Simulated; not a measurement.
# BaPt2NiO5, PBE with spin-orbit coupling: a self-consistent calculation at fixed positions

Program: an electronic-structure code (development build), plane waves with its own PAW datasets. The cell is a known structure type with other elements put in, at an estimated volume. It was generated, and needn't be a real material.

## Input

Lengths are in Å, energies in eV and positions fractional. Keys for the starting density, mixing and convergence are left out.

```yaml
crystal:
  lattice:
    - [0.0, 5.498993, 0.0]
    - [3.605457, 0.0, 0.0]
    - [1.802729, 2.749497, -5.404226]
  atoms:
    - { symbol: Ba, position: [0.5, 0.0, 0.0] }
    - { symbol: Pt, position: [0.2032, 0.2032, 0.5936] }
    - { symbol: Pt, position: [0.7968, 0.7968, 0.4064] }
    - { symbol: Ni, position: [0.0, 0.5, 0.0] }
    - { symbol: O, position: [0.3903, 0.65, 0.7] }
    - { symbol: O, position: [0.9097, 0.65, 0.7] }
    - { symbol: O, position: [0.6097, 0.35, 0.3] }
    - { symbol: O, position: [0.0903, 0.35, 0.3] }
    - { symbol: O, position: [0.0, 0.0, 0.0] }
kpoints:
  mp_grid: { grid: [4, 5, 4], shift: [0.0, 0.0, 0.0] }
magnetization:
  noncollinear: true
  spin_orbit: true
scf:
  occupations: { method: gaussian, width: 0.025 }
hamiltonian:
  pseudopotentials: { kind: paw_fr }
  xc: pbe
basis:
  ecutwfc: 420
```

## Result

- Free energy: -39739.0292 eV per cell, -4415.4477 eV per atom (its zero depends on the PAW datasets)
- Energy extrapolated to zero smearing: -39739.0277 eV per cell
- Valence electrons: 94
- k-points at the start of the run: 27
- Spin: spinor wavefunctions, with every site's spin moment under 0.01 μB

Electrons near each atom are the smooth valence density's integral over a sphere (radii in Å: Ba 1.40, Pt 1.40, Ni 1.38, O 0.95). The spheres may overlap, only waves up to 11 Å⁻¹ are summed, and the values aren't ionic charges.

| Atom | Electrons |
|---|---|
| Ba 1 | 7.48 |
| Pt 2 | 16.85 |
| Pt 3 | 16.85 |
| Ni 4 | 18.62 |
| O 5 | 5.58 |
| O 6 | 5.58 |
| O 7 | 5.58 |
| O 8 | 5.58 |
| O 9 | 5.78 |

Long-wave Fourier components of the smooth valence density, as its integral over the cell times exp(-iG·r), in electrons:

| h k l | d, Å | Re | Im |
|---|---|---|---|
| 0 0 1 | 5.404 | -3.32 | 0.00 |
| 1 0 0 | 4.901 | 24.1 | 0.00 |
| 1 0 1 | 4.901 | 24.1 | 0.00 |
| 0 1 0 | 3.420 | -9.53 | 0.00 |
| 0 1 1 | 3.420 | -9.53 | 0.00 |
| 1 1 1 | 3.015 | 7.97 | 0.00 |
| 1 -1 0 | 3.015 | 7.97 | 0.00 |
| 1 0 2 | 3.014 | -3.20 | 0.00 |
| 1 0 -1 | 3.014 | -3.20 | 0.00 |
| 2 0 1 | 2.749 | 23.1 | 0.00 |
| 0 0 2 | 2.702 | 13.9 | 0.00 |
| 1 1 0 | 2.633 | -26.6 | 0.00 |
| 1 1 2 | 2.633 | -26.6 | 0.00 |
| 1 -1 -1 | 2.633 | -26.6 | 0.00 |

This state isn't known to be the ground state.
